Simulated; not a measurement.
# Sn2Ca6H4, PBE: a self-consistent calculation at fixed positions

Program: an electronic-structure code (development build), plane waves with its own PAW datasets. The cell is strained, with displaced atoms. It was generated, and needn't be a real material.

## Input

Lengths are in Å, energies in eV and positions fractional. Keys for the starting density, mixing and convergence are left out.

```yaml
crystal:
  lattice:
    - [4.409815, 5.666767, 8.8e-05]
    - [4.479844, -5.721369, -0.002055]
    - [0.001158, -0.000984, -5.264313]
  atoms:
    - { symbol: Sn, position: [0.683544, 0.314186, 0.758924] }
    - { symbol: Sn, position: [0.324218, 0.719537, 0.216094] }
    - { symbol: Ca, position: [0.092125, 0.88193, 0.752315] }
    - { symbol: Ca, position: [0.89988, 0.106722, 0.247085] }
    - { symbol: Ca, position: [0.59761, 0.853261, 0.742341] }
    - { symbol: Ca, position: [0.414899, 0.172489, 0.249759] }
    - { symbol: Ca, position: [0.823854, 0.599522, 0.266298] }
    - { symbol: Ca, position: [0.198882, 0.401518, 0.727814] }
    - { symbol: H, position: [0.12123, 0.125349, 0.020409] }
    - { symbol: H, position: [0.84756, 0.867974, 0.472093] }
    - { symbol: H, position: [0.853893, 0.880324, 0.028005] }
    - { symbol: H, position: [0.109923, 0.099579, 0.526974] }
kpoints:
  mp_grid: { grid: [3, 3, 4], shift: [0.5, 0.0, 0.0] }
magnetization:
  spin_polarized: false
scf:
  occupations: { method: fermi_dirac }
  lower_state_search: "off"
hamiltonian:
  pseudopotentials: { kind: paw }
  xc: pbe
basis:
  ecutwfc: 420
```

## Result

- Free energy: -23019.6946 eV per cell, -1918.3079 eV per atom (its zero depends on the PAW datasets)
- Energy extrapolated to zero smearing: -23019.6832 eV per cell
- Valence electrons: 92
- k-points at the start of the run: 19
- Spin: not polarised

Electrons near each atom are the smooth valence density's integral over a sphere (radii in Å: Sn 1.40, Ca 1.40, H 0.66). The spheres may overlap, only waves up to 11 Å⁻¹ are summed, and the values aren't ionic charges.

| Atom | Electrons |
|---|---|
| Sn 1 | 12.27 |
| Sn 2 | 12.27 |
| Ca 3 | 8.53 |
| Ca 4 | 8.63 |
| Ca 5 | 8.43 |
| Ca 6 | 8.42 |
| Ca 7 | 8.40 |
| Ca 8 | 8.36 |
| H 9 | 0.69 |
| H 10 | 0.70 |
| H 11 | 0.70 |
| H 12 | 0.70 |

Long-wave Fourier components of the smooth valence density, as its integral over the cell times exp(-iG·r), in electrons:

| h k l | d, Å | Re | Im |
|---|---|---|---|
| 0 1 0 | 7.049 | 3.98 | 0.69 |
| 1 0 0 | 6.966 | -1.78 | 1.02 |
| 1 -1 0 | 5.694 | -5.73 | -1.48 |
| 0 0 1 | 5.264 | 1.13 | -0.13 |
| 1 1 0 | 4.445 | 10.3 | 0.61 |
| 0 1 1 | 4.219 | 7.75 | -0.40 |
| 0 1 -1 | 4.217 | -6.42 | 3.05 |
| 1 0 1 | 4.200 | -6.58 | -1.67 |
| 1 0 -1 | 4.200 | 3.75 | -1.19 |
| 1 -1 -1 | 3.866 | -2.30 | -0.35 |
| 1 -1 1 | 3.865 | -2.41 | 1.30 |
| 0 2 0 | 3.525 | -14.0 | 4.22 |
| 1 -2 0 | 3.506 | 14.2 | 5.21 |
| 2 0 0 | 3.483 | -11.2 | 1.58 |

This state isn't known to be the ground state.
